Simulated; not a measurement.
# Cs2B6H6, r2SCAN: a self-consistent calculation at fixed positions

Program: an electronic-structure code (development build), plane waves with its own PAW datasets. The cell is a crystal's, with a point defect. It was generated, and needn't be a real material.

## Input

Lengths are in Å, energies in eV and positions fractional. Keys for the starting density, mixing and convergence are left out.

```yaml
crystal:
  lattice:
    - [-0.017619, 4.810163, 4.69381]
    - [4.741761, 0.020309, 4.655882]
    - [4.760856, 4.791329, 0.001215]
  atoms:
    - { symbol: Cs, position: [0.250532, 0.232146, 0.262266] }
    - { symbol: Cs, position: [0.743418, 0.760207, 0.736932] }
    - { symbol: B, position: [0.751741, 0.237364, 0.253241] }
    - { symbol: H, position: [0.256492, 0.759267, 0.224552] }
    - { symbol: H, position: [0.240593, 0.766382, 0.768963] }
    - { symbol: H, position: [0.746071, 0.250715, 0.759681] }
    - { symbol: H, position: [0.229409, 0.217632, 0.766597] }
    - { symbol: H, position: [0.762338, 0.74439, 0.242666] }
    - { symbol: B, position: [0.863521, 0.130538, 0.135237] }
    - { symbol: B, position: [0.13022, 0.872906, 0.127188] }
    - { symbol: H, position: [0.147461, 0.864757, 0.85296] }
    - { symbol: B, position: [0.886461, 0.117349, 0.86566] }
    - { symbol: B, position: [0.128984, 0.120318, 0.862121] }
    - { symbol: B, position: [0.854896, 0.875018, 0.12996] }
kpoints:
  mp_grid: { grid: [3, 4, 4], shift: [0.5, 0.0, 0.0] }
magnetization:
  spin_polarized: false
scf:
  occupations: { method: fermi_dirac }
  lower_state_search: "off"
hamiltonian:
  pseudopotentials: { kind: paw }
  xc: r2scan
basis:
  ecutwfc: 500
```

## Result

- Free energy: -12392.7254 eV per cell, -885.1947 eV per atom (its zero depends on the PAW datasets)
- Energy extrapolated to zero smearing: -12392.6903 eV per cell
- Valence electrons: 42
- k-points at the start of the run: 26
- Spin: not polarised

Electrons near each atom are the smooth valence density's integral over a sphere (radii in Å: Cs 1.40, B 1.15, H 0.66). The spheres may overlap, only waves up to 11 Å⁻¹ are summed, and the values aren't ionic charges.

| Atom | Electrons |
|---|---|
| Cs 1 | 6.69 |
| Cs 2 | 6.69 |
| B 3 | 3.38 |
| H 4 | 0.89 |
| H 5 | 0.72 |
| H 6 | 0.80 |
| H 7 | 1.05 |
| H 8 | 0.91 |
| B 9 | 4.33 |
| B 10 | 3.42 |
| H 11 | 0.73 |
| B 12 | 3.52 |
| B 13 | 3.81 |
| B 14 | 3.48 |

Long-wave Fourier components of the smooth valence density, as its integral over the cell times exp(-iG·r), in electrons:

| h k l | d, Å | Re | Im |
|---|---|---|---|
| 1 0 0 | 5.503 | 8.72 | 2.74 |
| 1 1 1 | 5.476 | 9.71 | -2.36 |
| 0 0 1 | 5.474 | 8.11 | -2.54 |
| 0 1 0 | 5.444 | 10.7 | -2.53 |
| 1 0 1 | 4.790 | -0.42 | -0.05 |
| 0 1 1 | 4.760 | -2.04 | -1.15 |
| 1 1 0 | 4.674 | -0.56 | -0.79 |
| 1 1 2 | 3.377 | 7.67 | -0.22 |
| 1 -1 0 | 3.376 | 8.05 | 1.08 |
| 2 1 1 | 3.359 | 8.78 | 0.22 |
| 1 0 -1 | 3.348 | 7.19 | 0.69 |
| 0 1 -1 | 3.332 | 8.69 | 0.17 |
| 1 2 1 | 3.322 | 7.87 | -0.96 |
| 2 0 1 | 2.889 | 1.87 | 1.55 |

This state isn't known to be the ground state.
